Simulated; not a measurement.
# I2, r2SCAN: a self-consistent calculation at fixed positions

Program: an electronic-structure code (development build), plane waves with its own PAW datasets. The cell is a crystal's, with a point defect. It was generated, and needn't be a real material.

## Input

Lengths are in Å, energies in eV and positions fractional. Keys for the starting density, mixing and convergence are left out.

```yaml
crystal:
  lattice:
    - [4.186751, -0.026193, -0.013691]
    - [-2.11606, 3.628051, 0.013656]
    - [-0.022185, 0.012744, 6.735326]
  atoms:
    - { symbol: I, position: [0.325079, 0.651002, 0.244239] }
    - { symbol: I, position: [0.68705, 0.40296, 0.738877] }
kpoints:
  mp_grid: { grid: [5, 5, 3], shift: [0.0, 0.0, 0.5] }
magnetization:
  spin_polarized: false
scf:
  occupations: { method: fermi_dirac, width: 0.0185 }
  lower_state_search: "off"
hamiltonian:
  pseudopotentials: { kind: paw }
  xc: r2scan
basis:
  ecutwfc: 500
```

## Result

- Free energy: -15054.5148 eV per cell, -7527.2574 eV per atom (its zero depends on the PAW datasets)
- Energy extrapolated to zero smearing: -15054.5110 eV per cell
- Valence electrons: 34
- k-points at the start of the run: 38
- Spin: not polarised

Electrons near each atom are the smooth valence density's integral over a sphere (radii in Å: I 1.40). The spheres may overlap, only waves up to 11 Å⁻¹ are summed, and the values aren't ionic charges.

| Atom | Electrons |
|---|---|
| I 1 | 14.83 |
| I 2 | 14.83 |

Long-wave Fourier components of the smooth valence density, as its integral over the cell times exp(-iG·r), in electrons:

| h k l | d, Å | Re | Im |
|---|---|---|---|
| 0 0 1 | 6.735 | -0.51 | -0.03 |
| 1 -1 0 | 3.643 | -7.78 | -1.03 |
| 0 1 0 | 3.615 | -16.2 | 2.77 |
| 1 0 0 | 3.603 | -9.67 | 0.37 |
| 0 0 2 | 3.368 | -21.9 | -2.33 |
| 1 -1 -1 | 3.214 | -19.8 | -1.55 |
| 1 -1 1 | 3.194 | 19.7 | 3.67 |
| 0 1 1 | 3.190 | 15.0 | -1.75 |
| 1 0 -1 | 3.182 | 19.2 | -1.75 |
| 0 1 -1 | 3.180 | -14.2 | 3.21 |
| 1 0 1 | 3.172 | -18.9 | -0.28 |
| 1 -1 -2 | 2.482 | 6.20 | 0.16 |
| 0 1 2 | 2.469 | 11.4 | -0.72 |
| 1 0 -2 | 2.465 | 6.41 | -0.93 |

This state isn't known to be the ground state.
